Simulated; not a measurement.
# Cr2O2S4Nd2, a composed functional +U: a self-consistent calculation at fixed positions

Program: an electronic-structure code (development build), plane waves with its own PAW datasets. The cell is strained, with displaced atoms. It was generated, and needn't be a real material.

## Input

Lengths are in Å, energies in eV and positions fractional. Keys for the starting density, mixing and convergence are left out.

```yaml
crystal:
  lattice:
    - [-0.00956, -0.005178, 3.719925]
    - [0.03433, -7.977148, 0.011059]
    - [5.746464, -0.00738, 1.845075]
  atoms:
    - { symbol: Cr, position: [0.507114, 0.497954, 0.009852] }
    - { symbol: Cr, position: [0.028688, 0.008822, 0.995548] }
    - { symbol: O, position: [0.852469, 0.930734, 0.334533] }
    - { symbol: O, position: [0.192556, 0.054577, 0.676642] }
    - { symbol: S, position: [0.55873, 0.805172, 0.89669] }
    - { symbol: S, position: [0.4443, 0.205848, 0.07922] }
    - { symbol: Nd, position: [0.274034, 0.785038, 0.464854] }
    - { symbol: Nd, position: [0.713478, 0.214728, 0.53247] }
    - { symbol: S, position: [0.886555, 0.537707, 0.258542] }
    - { symbol: S, position: [0.142783, 0.460919, 0.744621] }
kpoints:
  mp_grid: { grid: [5, 3, 3], shift: [0.0, 0.5, 0.5] }
magnetization:
  spin_polarized: false
scf:
  occupations: { method: fermi_dirac }
hamiltonian:
  pseudopotentials: { kind: paw }
  xc:
    exchange: { pbe: { weight: 1.0, kappa: 0.675, mu: 0.2435 } }
    correlation: lyp
  hubbard:
    projectors: all-electron-ortho-atomic
    sites:
      - { species: Cr, l: d, u_eff: 2.8 }
      - { species: Nd, l: f, u_eff: 7.41 }
basis:
  ecutwfc: 420
```

## Result

- Free energy: -26219.8546 eV per cell, -2621.9855 eV per atom (its zero depends on the PAW datasets)
- Energy extrapolated to zero smearing: -26219.6716 eV per cell
- Valence electrons: 92
- k-points at the start of the run: 23
- Spin: not polarised

Electrons near each atom are the smooth valence density's integral over a sphere (radii in Å: Cr 1.40, O 0.95, S 1.32, Nd 1.40). The spheres may overlap, only waves up to 11 Å⁻¹ are summed, and the values aren't ionic charges.

| Atom | Electrons |
|---|---|
| Cr 1 | 13.46 |
| Cr 2 | 13.58 |
| O 3 | 5.70 |
| O 4 | 5.73 |
| S 5 | 5.39 |
| S 6 | 5.46 |
| Nd 7 | 11.53 |
| Nd 8 | 11.54 |
| S 9 | 5.47 |
| S 10 | 5.45 |

Eigenvalues of the Hubbard occupation matrices (for one spin):

- Cr 1 3d: 0.12 0.36 0.37 0.72 0.88
- Cr 2 3d: 0.20 0.32 0.40 0.45 0.97
- Nd 7 4f: 0.01 0.01 0.01 0.01 0.01 0.64 1.00
- Nd 8 4f: 0.00 0.01 0.01 0.01 0.01 0.69 0.99

Long-wave Fourier components of the smooth valence density, as its integral over the cell times exp(-iG·r), in electrons:

| h k l | d, Å | Re | Im |
|---|---|---|---|
| 0 1 0 | 7.977 | 8.85 | -0.52 |
| 0 0 1 | 5.751 | 5.51 | 0.24 |
| 0 1 1 | 4.676 | -1.11 | 0.13 |
| 0 1 -1 | 4.654 | -11.6 | -3.16 |
| 0 2 0 | 3.989 | 13.7 | 0.25 |
| 1 0 0 | 3.545 | -0.10 | -2.50 |
| 1 0 1 | 3.534 | 2.90 | -2.39 |
| 0 2 1 | 3.285 | 27.1 | -0.93 |
| 0 2 -1 | 3.270 | 22.5 | -1.33 |
| 1 1 0 | 3.241 | 24.6 | -1.50 |
| 1 -1 0 | 3.238 | 9.51 | -3.35 |
| 1 1 1 | 3.236 | 9.23 | -4.38 |
| 1 -1 1 | 3.226 | 26.8 | -1.63 |
| 0 0 2 | 2.876 | 21.9 | 0.27 |

This state isn't known to be the ground state.
